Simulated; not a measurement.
# Er2As2, r2SCAN: a self-consistent calculation at fixed positions

Program: an electronic-structure code (development build), plane waves with its own PAW datasets. The cell is a known structure type with other elements put in, at an estimated volume. It was generated, and needn't be a real material.

## Input

Lengths are in Å, energies in eV and positions fractional. Keys for the starting density, mixing and convergence are left out.

```yaml
crystal:
  lattice:
    - [5.77752414, 2.88876207, 2.88876207]
    - [2.88876207, 5.77752414, 2.88876207]
    - [2.88876207, 2.88876207, 5.77752414]
  atoms:
    - { symbol: Er, position: [0.0, 0.0, 0.0], spin: 3.0 }
    - { symbol: Er, position: [0.5, 0.5, 0.5], spin: -3.0 }
    - { symbol: As, position: [0.25, 0.25, 0.25] }
    - { symbol: As, position: [0.75, 0.75, 0.75] }
kpoints:
  mp_grid: { grid: [5, 5, 5], shift: [0.5, 0.5, 0.5] }
magnetization:
  spin_polarized: true
scf:
  occupations: { method: fermi_dirac, width: 0.0144 }
hamiltonian:
  pseudopotentials: { kind: paw }
  xc: r2scan
basis:
  ecutwfc: 500
```

## Result

- Free energy: -33935.3554 eV per cell, -8483.8388 eV per atom (its zero depends on the PAW datasets)
- Energy extrapolated to zero smearing: -33935.3553 eV per cell
- Valence electrons: 74
- k-points at the start of the run: 19
- Spin: collinear
- Total spin moment of the cell: about 0.0 μB

Electrons near each atom are the smooth valence density's integral over a sphere (radii in Å: Er 1.40, As 1.40). The spheres may overlap, only waves up to 11 Å⁻¹ are summed, and the values aren't ionic charges. The spin moments are the program's own, from other spheres that don't overlap.

| Atom | Electrons | Spin moment, μB |
|---|---|---|
| Er 1 | 19.76 | 2.94 |
| Er 2 | 19.76 | -2.94 |
| As 3 | 14.31 | 0.00 |
| As 4 | 14.31 | 0.00 |

Long-wave Fourier components of the smooth valence density, as its integral over the cell times exp(-iG·r), in electrons:

| h k l | d, Å | Re | Im |
|---|---|---|---|
| 2 2 2 | 3.336 | 8.88 | 0.00 |
| 0 1 1 | 3.336 | 8.88 | 0.00 |
| 1 0 1 | 3.336 | 8.88 | 0.00 |
| 1 1 0 | 3.336 | 8.88 | 0.00 |
| 1 1 2 | 2.889 | 47.8 | 0.00 |
| 1 2 1 | 2.889 | 47.8 | 0.00 |
| 2 1 1 | 2.889 | 47.8 | 0.00 |
| 2 3 3 | 2.043 | 35.2 | 0.00 |
| 3 2 3 | 2.043 | 35.2 | 0.00 |
| 3 3 2 | 2.043 | 35.2 | 0.00 |
| 0 1 -1 | 2.043 | 35.2 | 0.00 |
| 1 0 -1 | 2.043 | 35.2 | 0.00 |
| 1 -1 0 | 2.043 | 35.2 | 0.00 |
| 3 4 3 | 1.742 | 4.88 | 0.00 |

This state isn't known to be the ground state. An open f shell has many self-consistent states, and a run often ends in a higher one.
